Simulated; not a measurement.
# NiV2Se4, a composed functional: a self-consistent calculation at fixed positions

Program: an electronic-structure code (development build), plane waves with its own PAW datasets. The cell matches entry 4344328 of the Crystallography Open Database, at 1.042 times its volume per atom.

## Input

Lengths are in Å, energies in eV and positions fractional. Keys for the starting density, mixing and convergence are left out.

```yaml
crystal:
  lattice:
    - [0.0, 3.484557, 0.0]
    - [6.559017, -1.742279, 0.0]
    - [2.807608, 0.0, -5.558117]
  atoms:
    - { symbol: Ni, position: [0.0, 0.0, 0.0] }
    - { symbol: V, position: [0.7408, 0.4816, 0.3049] }
    - { symbol: V, position: [0.2592, 0.5184, 0.6951] }
    - { symbol: Se, position: [0.6375, 0.275, 0.027] }
    - { symbol: Se, position: [0.3625, 0.725, 0.973] }
    - { symbol: Se, position: [0.1108, 0.2216, 0.5512] }
    - { symbol: Se, position: [0.8892, 0.7784, 0.4488] }
kpoints:
  mp_grid: { grid: [5, 3, 3], shift: [0.5, 0.0, 0.5] }
magnetization:
  spin_polarized: false
scf:
  occupations: { method: cold, width: 0.103 }
  lower_state_search: "off"
hamiltonian:
  pseudopotentials: { kind: paw }
  xc: { exchange: r2scan, correlation: pbe }
basis:
  ecutwfc: 500
```

## Result

- Free energy: -33593.5304 eV per cell, -4799.0758 eV per atom (its zero depends on the PAW datasets)
- Energy extrapolated to zero smearing: -33593.5295 eV per cell
- Valence electrons: 108
- k-points at the start of the run: 23
- Spin: not polarised

Electrons near each atom are the smooth valence density's integral over a sphere (radii in Å: Ni 1.38, V 1.40, Se 1.40). The spheres may overlap, only waves up to 11 Å⁻¹ are summed, and the values aren't ionic charges.

| Atom | Electrons |
|---|---|
| Ni 1 | 17.52 |
| V 2 | 12.23 |
| V 3 | 12.23 |
| Se 4 | 15.15 |
| Se 5 | 15.15 |
| Se 6 | 15.28 |
| Se 7 | 15.28 |

Long-wave Fourier components of the smooth valence density, as its integral over the cell times exp(-iG·r), in electrons:

| h k l | d, Å | Re | Im |
|---|---|---|---|
| 0 1 0 | 5.854 | -5.30 | 0.00 |
| 0 0 1 | 5.558 | 9.84 | 0.00 |
| 0 1 1 | 5.437 | 16.4 | 0.00 |
| 0 1 -1 | 3.347 | 11.4 | 0.00 |
| 1 0 0 | 3.340 | 15.9 | 0.00 |
| 1 -1 0 | 3.340 | 15.9 | 0.00 |
| 0 2 1 | 3.268 | 14.7 | 0.00 |
| 0 1 2 | 3.112 | 7.45 | 0.00 |
| 1 0 1 | 3.041 | 6.97 | 0.00 |
| 1 -1 -1 | 3.041 | 6.97 | 0.00 |
| 0 2 0 | 2.927 | -11.2 | 0.00 |
| 0 0 2 | 2.779 | 37.1 | 0.00 |
| 0 2 2 | 2.718 | -36.3 | 0.00 |
| 1 -1 1 | 2.713 | -35.6 | 0.00 |

This state isn't known to be the ground state.
